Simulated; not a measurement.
# I3As12O18K3, r2SCAN: a self-consistent calculation at fixed positions

Program: an electronic-structure code (development build), plane waves with its own PAW datasets. The cell is a slab in vacuum. It was generated, and needn't be a real material.

## Input

Lengths are in Å, energies in eV and positions fractional. Keys for the starting density, mixing and convergence are left out.

```yaml
crystal:
  lattice:
    - [5.159151, 0.0, 0.0]
    - [2.621459, 4.601608, 0.0]
    - [0.0, 0.0, 35.899359]
  atoms:
    - { symbol: I, position: [0.012025, 0.023543, 0.190395] }
    - { symbol: I, position: [0.952353, 0.062089, 0.44551] }
    - { symbol: I, position: [0.972984, 0.081231, 0.704024] }
    - { symbol: As, position: [0.358078, 0.334092, 0.247885] }
    - { symbol: As, position: [0.30591, 0.405359, 0.50543] }
    - { symbol: As, position: [0.282744, 0.442352, 0.757891] }
    - { symbol: As, position: [0.641976, 0.712748, 0.243794] }
    - { symbol: As, position: [0.657191, 0.741127, 0.504104] }
    - { symbol: As, position: [0.605629, 0.779545, 0.757536] }
    - { symbol: As, position: [0.345781, 0.367275, 0.135227] }
    - { symbol: As, position: [0.352355, 0.378022, 0.393721] }
    - { symbol: As, position: [0.302951, 0.427765, 0.651954] }
    - { symbol: As, position: [0.634457, 0.703887, 0.135573] }
    - { symbol: As, position: [0.602415, 0.740639, 0.389864] }
    - { symbol: As, position: [0.610045, 0.753223, 0.649592] }
    - { symbol: O, position: [0.539912, 0.47797, 0.01567] }
    - { symbol: O, position: [0.507945, 0.512107, 0.273043] }
    - { symbol: O, position: [0.454472, 0.586287, 0.528409] }
    - { symbol: O, position: [0.529253, 0.996638, 0.009292] }
    - { symbol: O, position: [0.487072, 0.049414, 0.268381] }
    - { symbol: O, position: [0.465592, 0.060369, 0.528644] }
    - { symbol: O, position: [0.980021, 0.536962, 0.013009] }
    - { symbol: O, position: [0.950587, 0.540852, 0.268066] }
    - { symbol: O, position: [0.996927, 0.548601, 0.528672] }
    - { symbol: O, position: [0.980777, 0.533832, 0.105224] }
    - { symbol: O, position: [0.969937, 0.541765, 0.367028] }
    - { symbol: O, position: [0.952563, 0.589281, 0.622738] }
    - { symbol: O, position: [0.512319, 0.997508, 0.105171] }
    - { symbol: O, position: [0.459182, 0.031273, 0.364367] }
    - { symbol: O, position: [0.448219, 0.098013, 0.618534] }
    - { symbol: O, position: [0.487523, 0.508186, 0.106677] }
    - { symbol: O, position: [0.459998, 0.554237, 0.36144] }
    - { symbol: O, position: [0.47009, 0.594474, 0.621382] }
    - { symbol: K, position: [0.985063, 0.003481, 0.059383] }
    - { symbol: K, position: [0.990093, 0.058085, 0.319744] }
    - { symbol: K, position: [0.991172, 0.048763, 0.578521] }
kpoints:
  mp_grid: { grid: [4, 4, 1], shift: [0.0, 0.5, 0.0] }
magnetization:
  spin_polarized: false
scf:
  occupations: { method: gaussian, width: 0.1193 }
  lower_state_search: "off"
hamiltonian:
  pseudopotentials: { kind: paw }
  xc: r2scan
basis:
  ecutwfc: 500
```

## Result

- Free energy: -95797.1813 eV per cell, -2661.0328 eV per atom (its zero depends on the PAW datasets)
- Energy extrapolated to zero smearing: -95797.1126 eV per cell
- Valence electrons: 366
- k-points at the start of the run: 8
- Spin: not polarised

Electrons near each atom are the smooth valence density's integral over a sphere (radii in Å: I 1.40, As 1.40, O 0.95, K 1.40). The spheres may overlap, only waves up to 11 Å⁻¹ are summed, and the values aren't ionic charges.

| Atom | Electrons |
|---|---|
| I 1 | 15.10 |
| I 2 | 15.12 |
| I 3 | 15.05 |
| As 4 | 16.16 |
| As 5 | 16.02 |
| As 6 | 13.48 |
| As 7 | 15.51 |
| As 8 | 15.29 |
| As 9 | 13.48 |
| As 10 | 14.98 |
| As 11 | 14.63 |
| As 12 | 14.47 |
| As 13 | 14.92 |
| As 14 | 15.63 |
| As 15 | 15.16 |
| O 16 | 5.08 |
| O 17 | 5.84 |
| O 18 | 5.88 |
| O 19 | 5.07 |
| O 20 | 6.18 |
| O 21 | 5.89 |
| O 22 | 5.06 |
| O 23 | 5.89 |
| O 24 | 6.01 |
| O 25 | 5.65 |
| O 26 | 5.71 |
| O 27 | 5.75 |
| O 28 | 5.73 |
| O 29 | 5.91 |
| O 30 | 5.65 |
| O 31 | 5.89 |
| O 32 | 5.85 |
| O 33 | 5.86 |
| K 34 | 7.79 |
| K 35 | 7.79 |
| K 36 | 7.80 |

Long-wave Fourier components of the smooth valence density, as the integral over the cell of the density times exp(-iG·r), in electrons:

| h k l | d, Å | Re | Im |
|---|---|---|---|
| 0 0 1 | 35.899 | -79.2 | -56.7 |
| 0 0 2 | 17.950 | -24.0 | -67.4 |
| 0 0 3 | 11.966 | 9.37 | -36.2 |
| 0 0 4 | 8.975 | 10.4 | 12.5 |
| 0 0 5 | 7.180 | -4.96 | 2.12 |
| 0 0 6 | 5.983 | -6.88 | 3.05 |
| 0 0 7 | 5.128 | -26.4 | 44.4 |
| 0 1 0 | 4.602 | -34.2 | 18.9 |
| 0 1 1 | 4.564 | 1.06 | -1.09 |
| 0 1 -1 | 4.564 | 12.3 | -9.11 |
| 1 1 0 | 4.518 | -35.6 | 8.17 |
| 0 0 8 | 4.487 | 121 | -52.9 |
| 1 0 0 | 4.483 | -55.2 | -6.50 |
| 1 1 1 | 4.482 | 5.19 | 0.73 |

This state isn't known to be the ground state.
